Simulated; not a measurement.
# Sm4C2O6, PBE: a self-consistent calculation at fixed positions

Program: an electronic-structure code (development build), plane waves with its own PAW datasets. The cell is a known structure type with other elements put in, then strained and with its atoms displaced. It was generated, and needn't be a real material.

## Input

Lengths are in Å, energies in eV and positions fractional. Keys for the starting density, mixing and convergence are left out.

```yaml
crystal:
  lattice:
    - [4.718741, 2.781061, 0.047321]
    - [4.684034, -2.722037, 0.047257]
    - [1.192198, 0.007806, -6.247679]
  atoms:
    - { symbol: Sm, position: [0.002889, 0.995903, 0.000684] }
    - { symbol: Sm, position: [0.001987, 0.99804, 0.498445] }
    - { symbol: Sm, position: [0.670391, 0.664681, 0.254598] }
    - { symbol: Sm, position: [0.330207, 0.328405, 0.750503] }
    - { symbol: C, position: [0.668024, 0.660259, 0.752186] }
    - { symbol: C, position: [0.330866, 0.33386, 0.249625] }
    - { symbol: O, position: [0.397487, 0.801956, 0.716542] }
    - { symbol: O, position: [0.194425, 0.605914, 0.280618] }
    - { symbol: O, position: [0.606002, 0.18967, 0.282238] }
    - { symbol: O, position: [0.809478, 0.395879, 0.713572] }
    - { symbol: O, position: [0.792652, 0.792738, 0.824487] }
    - { symbol: O, position: [0.210268, 0.207331, 0.174906] }
kpoints:
  mp_grid: { grid: [4, 4, 3], shift: [0.5, 0.0, 0.0] }
magnetization:
  spin_polarized: false
scf:
  occupations: { method: fermi_dirac }
  lower_state_search: "off"
hamiltonian:
  pseudopotentials: { kind: paw }
  xc: pbe
basis:
  ecutwfc: 420
```

## Result

- Free energy: -36868.7182 eV per cell, -3072.3932 eV per atom (its zero depends on the PAW datasets)
- Energy extrapolated to zero smearing: -36867.4215 eV per cell
- Valence electrons: 108
- k-points at the start of the run: 24
- Spin: not polarised

Electrons near each atom are the smooth valence density's integral over a sphere (radii in Å: Sm 1.40, C 1.06, O 0.95). The spheres may overlap, only waves up to 11 Å⁻¹ are summed, and the values aren't ionic charges.

| Atom | Electrons |
|---|---|
| Sm 1 | 14.01 |
| Sm 2 | 14.00 |
| Sm 3 | 13.82 |
| Sm 4 | 13.82 |
| C 5 | 5.57 |
| C 6 | 5.55 |
| O 7 | 5.92 |
| O 8 | 5.94 |
| O 9 | 5.89 |
| O 10 | 5.97 |
| O 11 | 5.86 |
| O 12 | 5.91 |

Long-wave Fourier components of the smooth valence density, as its integral over the cell times exp(-iG·r), in electrons:

| h k l | d, Å | Re | Im |
|---|---|---|---|
| 0 0 1 | 6.259 | 0.15 | -0.23 |
| 1 0 0 | 4.755 | 7.79 | -0.35 |
| 0 1 0 | 4.704 | 7.36 | 0.28 |
| 1 1 0 | 4.627 | 5.68 | -0.15 |
| 1 1 1 | 4.083 | -4.75 | 0.15 |
| 1 0 1 | 3.965 | 4.77 | -0.59 |
| 0 1 1 | 3.935 | 4.78 | -0.16 |
| 1 0 -1 | 3.630 | -0.11 | -0.41 |
| 0 1 -1 | 3.608 | 0.06 | 0.00 |
| 1 1 -1 | 3.440 | -5.69 | 0.93 |
| 0 0 2 | 3.130 | -26.1 | 0.37 |
| 1 1 2 | 2.837 | 17.3 | -0.20 |
| 1 -1 0 | 2.751 | 30.1 | -0.75 |
| 1 0 2 | 2.732 | 21.7 | -0.39 |

This state isn't known to be the ground state.
